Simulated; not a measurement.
# N2CeSr, PBE: a self-consistent calculation at fixed positions

Program: an electronic-structure code (development build), plane waves with its own PAW datasets. The cell matches entry 1532026 of the Crystallography Open Database, at 0.997 times its volume per atom.

## Input

Lengths are in Å, energies in eV and positions fractional. Keys for the starting density, mixing and convergence are left out.

```yaml
crystal:
  lattice:
    - [1.808817, 3.132963, 0.0]
    - [-1.808817, 3.132963, 0.0]
    - [-1.808817, 1.044318, 5.979115]
  atoms:
    - { symbol: "N", position: [0.2361, 0.5278, 0.7083] }
    - { symbol: "N", position: [0.7639, 0.4722, 0.2917] }
    - { symbol: Ce, position: [0.5, 0.0, 0.5] }
    - { symbol: Sr, position: [0.0, 0.0, 0.0] }
kpoints:
  mp_grid: { grid: [6, 6, 3], shift: [0.0, 0.5, 0.5] }
magnetization:
  spin_polarized: false
scf:
  occupations: { method: fermi_dirac }
  lower_state_search: "off"
hamiltonian:
  pseudopotentials: { kind: paw }
  xc: pbe
basis:
  ecutwfc: 420
```

## Result

- Free energy: -10892.4904 eV per cell, -2723.1226 eV per atom (its zero depends on the PAW datasets)
- Energy extrapolated to zero smearing: -10892.4895 eV per cell
- Valence electrons: 32
- k-points at the start of the run: 33
- Spin: not polarised

Electrons near each atom are the smooth valence density's integral over a sphere (radii in Å: N 1.02, Ce 1.40, Sr 1.40). The spheres may overlap, only waves up to 11 Å⁻¹ are summed, and the values aren't ionic charges.

| Atom | Electrons |
|---|---|
| N 1 | 4.77 |
| N 2 | 4.77 |
| Ce 3 | 9.48 |
| Sr 4 | 8.15 |

Long-wave Fourier components of the smooth valence density, as its integral over the cell times exp(-iG·r), in electrons:

| h k l | d, Å | Re | Im |
|---|---|---|---|
| 0 0 1 | 5.979 | -3.74 | 0.00 |
| 0 1 1 | 3.086 | 0.72 | 0.00 |
| 1 1 0 | 3.086 | 0.72 | 0.00 |
| 1 0 0 | 3.086 | 0.72 | 0.00 |
| 0 0 2 | 2.990 | 3.06 | 0.00 |
| 1 1 1 | 2.958 | 2.21 | 0.00 |
| 0 1 0 | 2.958 | 2.21 | 0.00 |
| 1 0 -1 | 2.958 | 2.21 | 0.00 |
| 0 1 2 | 2.568 | 12.9 | 0.00 |
| 1 1 -1 | 2.568 | 12.9 | 0.00 |
| 1 0 1 | 2.568 | 12.9 | 0.00 |
| 1 0 -2 | 2.360 | 2.85 | 0.00 |
| 0 1 -1 | 2.360 | 2.85 | 0.00 |
| 1 1 2 | 2.360 | 2.85 | 0.00 |

This state isn't known to be the ground state.
